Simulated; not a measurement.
# Pd4Tb2B4Lu2I2O2, PBE: a self-consistent calculation at fixed positions

Program: an electronic-structure code (development build), plane waves with its own PAW datasets. The cell is a stack of two films. It was generated, and needn't be a real material.

## Input

Lengths are in Å, energies in eV and positions fractional. Keys for the starting density, mixing and convergence are left out.

```yaml
crystal:
  lattice:
    - [3.833924, 0.013617, -0.019112]
    - [-0.013617, -3.875479, -0.002461]
    - [-0.099481, 0.012812, 19.58821]
  atoms:
    - { symbol: Pd, position: [0.37821, 0.429277, 0.024189] }
    - { symbol: Pd, position: [0.866846, 0.930096, 0.264452] }
    - { symbol: Pd, position: [0.87755, 0.943355, 0.026092] }
    - { symbol: Pd, position: [0.354833, 0.412625, 0.268403] }
    - { symbol: Tb, position: [0.378976, 0.926543, 0.148294] }
    - { symbol: Tb, position: [0.867321, 0.419088, 0.384705] }
    - { symbol: B, position: [0.856586, 0.447706, 0.20639] }
    - { symbol: B, position: [0.372646, 0.922861, 0.442664] }
    - { symbol: B, position: [0.886645, 0.42226, 0.086362] }
    - { symbol: B, position: [0.377666, 0.92908, 0.328282] }
    - { symbol: Lu, position: [0.76911, 0.367202, 0.67468] }
    - { symbol: Lu, position: [0.266274, 0.865509, 0.787919] }
    - { symbol: I, position: [0.273517, 0.848637, 0.574193] }
    - { symbol: I, position: [0.793915, 0.350018, 0.889643] }
    - { symbol: O, position: [0.266014, 0.355845, 0.73414] }
    - { symbol: O, position: [0.772878, 0.858823, 0.729396] }
kpoints:
  mp_grid: { grid: [5, 5, 1], shift: [0.5, 0.5, 0.0] }
magnetization:
  spin_polarized: false
scf:
  occupations: { method: fermi_dirac }
  lower_state_search: "off"
hamiltonian:
  pseudopotentials: { kind: paw }
  xc: pbe
basis:
  ecutwfc: 420
```

## Result

- Free energy: -94027.3858 eV per cell, -5876.7116 eV per atom (its zero depends on the PAW datasets)
- Energy extrapolated to zero smearing: -94026.5266 eV per cell
- Valence electrons: 218
- k-points at the start of the run: 13
- Spin: not polarised

Electrons near each atom are the smooth valence density's integral over a sphere (radii in Å: Pd 1.40, Tb 1.40, B 1.15, Lu 1.40, I 1.40, O 0.95). The spheres may overlap, only waves up to 11 Å⁻¹ are summed, and the values aren't ionic charges.

| Atom | Electrons |
|---|---|
| Pd 1 | 17.37 |
| Pd 2 | 17.66 |
| Pd 3 | 17.38 |
| Pd 4 | 17.65 |
| Tb 5 | 16.89 |
| Tb 6 | 16.84 |
| B 7 | 2.67 |
| B 8 | 2.25 |
| B 9 | 2.60 |
| B 10 | 2.65 |
| Lu 11 | 22.96 |
| Lu 12 | 22.98 |
| I 13 | 15.10 |
| I 14 | 15.11 |
| O 15 | 5.76 |
| O 16 | 5.76 |

Long-wave Fourier components of the smooth valence density, as its integral over the cell times exp(-iG·r), in electrons:

| h k l | d, Å | Re | Im |
|---|---|---|---|
| 0 0 1 | 19.587 | 18.9 | -0.40 |
| 0 0 2 | 9.794 | -38.4 | -10.9 |
| 0 0 3 | 6.529 | 33.5 | -9.66 |
| 0 0 4 | 4.897 | 22.2 | -18.0 |
| 0 0 5 | 3.917 | 12.6 | -18.0 |
| 0 1 0 | 3.875 | 1.35 | -2.63 |
| 1 0 0 | 3.834 | 1.95 | -0.34 |
| 0 1 -1 | 3.803 | 10.2 | 2.07 |
| 0 1 1 | 3.801 | 9.49 | -3.55 |
| 1 0 -1 | 3.769 | -5.44 | -5.86 |
| 1 0 1 | 3.755 | -8.12 | -1.04 |
| 0 1 -2 | 3.605 | -14.7 | 13.1 |
| 0 1 2 | 3.602 | 4.41 | -17.8 |
| 1 0 -2 | 3.582 | 12.3 | -11.3 |

This state isn't known to be the ground state.
